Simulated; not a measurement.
# NiF5Pt, PBE +U: a self-consistent calculation at fixed positions

Program: an electronic-structure code (development build), plane waves with its own PAW datasets. The cell is a crystal's, with a point defect. It was generated, and needn't be a real material.

## Input

Lengths are in Å, energies in eV and positions fractional. Keys for the starting density, mixing and convergence are left out.

```yaml
crystal:
  lattice:
    - [4.804931, 0.045439, -0.005766]
    - [-2.363114, 4.375035, -0.009733]
    - [-2.394682, 1.429724, 4.755649]
  atoms:
    - { symbol: Ni, position: [0.479103, 0.505739, 0.494798] }
    - { symbol: F, position: [0.237388, 0.12446, 0.730441] }
    - { symbol: F, position: [0.898831, 0.381393, 0.765227] }
    - { symbol: F, position: [0.624011, 0.744299, 0.74686] }
    - { symbol: F, position: [0.746046, 0.86306, 0.265921] }
    - { symbol: F, position: [0.118078, 0.638657, 0.247466] }
    - { symbol: Pt, position: [0.012944, 0.994629, 0.006817] }
kpoints:
  mp_grid: { grid: [5, 4, 4], shift: [0.5, 0.5, 0.0] }
magnetization:
  spin_polarized: true
scf:
  occupations: { method: fermi_dirac, width: 0.0281 }
hamiltonian:
  pseudopotentials: { kind: paw }
  xc: pbe
  hubbard:
    projectors: all-electron-ortho-atomic
    sites: [{ species: Ni, l: d, u_eff: 4.67 }]
total_charge: -1
basis:
  ecutwfc: 420
```

## Result

- Free energy: -22392.1981 eV per cell, -3198.8854 eV per atom (its zero depends on the PAW datasets)
- Energy extrapolated to zero smearing: -22392.1981 eV per cell
- Valence electrons: 72
- k-points at the start of the run: 40
- Spin: collinear
- Total spin moment of the cell: about 2.0 μB

Electrons near each atom are the smooth valence density's integral over a sphere (radii in Å: Ni 1.38, F 0.96, Pt 1.40). The spheres may overlap, only waves up to 11 Å⁻¹ are summed, and the values aren't ionic charges. The spin moments are the program's own, from other spheres that don't overlap.

| Atom | Electrons | Spin moment, μB |
|---|---|---|
| Ni 1 | 17.89 | 1.52 |
| F 2 | 6.77 | 0.03 |
| F 3 | 6.74 | 0.03 |
| F 4 | 6.78 | 0.09 |
| F 5 | 6.75 | 0.02 |
| F 6 | 6.86 | 0.03 |
| Pt 7 | 17.59 | 0.08 |

Eigenvalues of the Hubbard occupation matrices (spin up; spin down):

- Ni 1 3d: 0.99 0.99 1.00 1.00 1.00; 0.12 0.27 0.99 1.00 1.00

Long-wave Fourier components of the smooth valence density, as its integral over the cell times exp(-iG·r), in electrons:

| h k l | d, Å | Re | Im |
|---|---|---|---|
| 0 0 1 | 4.757 | -2.13 | 5.26 |
| 0 1 0 | 4.209 | -1.92 | 8.06 |
| 1 0 0 | 4.067 | 3.71 | 0.73 |
| 1 -1 -1 | 4.014 | -5.74 | -7.45 |
| 0 1 1 | 3.734 | 37.0 | -1.14 |
| 1 0 -1 | 3.659 | 27.5 | 4.49 |
| 1 -1 0 | 3.610 | 28.0 | 5.06 |
| 0 1 -1 | 2.778 | 12.0 | -0.09 |
| 1 0 1 | 2.726 | 22.7 | -1.76 |
| 1 -1 -2 | 2.714 | 22.9 | -1.32 |
| 1 1 0 | 2.523 | 10.1 | -3.53 |
| 1 -2 -1 | 2.482 | 9.64 | -2.75 |
| 2 -1 -1 | 2.402 | 8.19 | 6.18 |
| 0 1 2 | 2.388 | -3.98 | -7.07 |

This state isn't known to be the ground state.
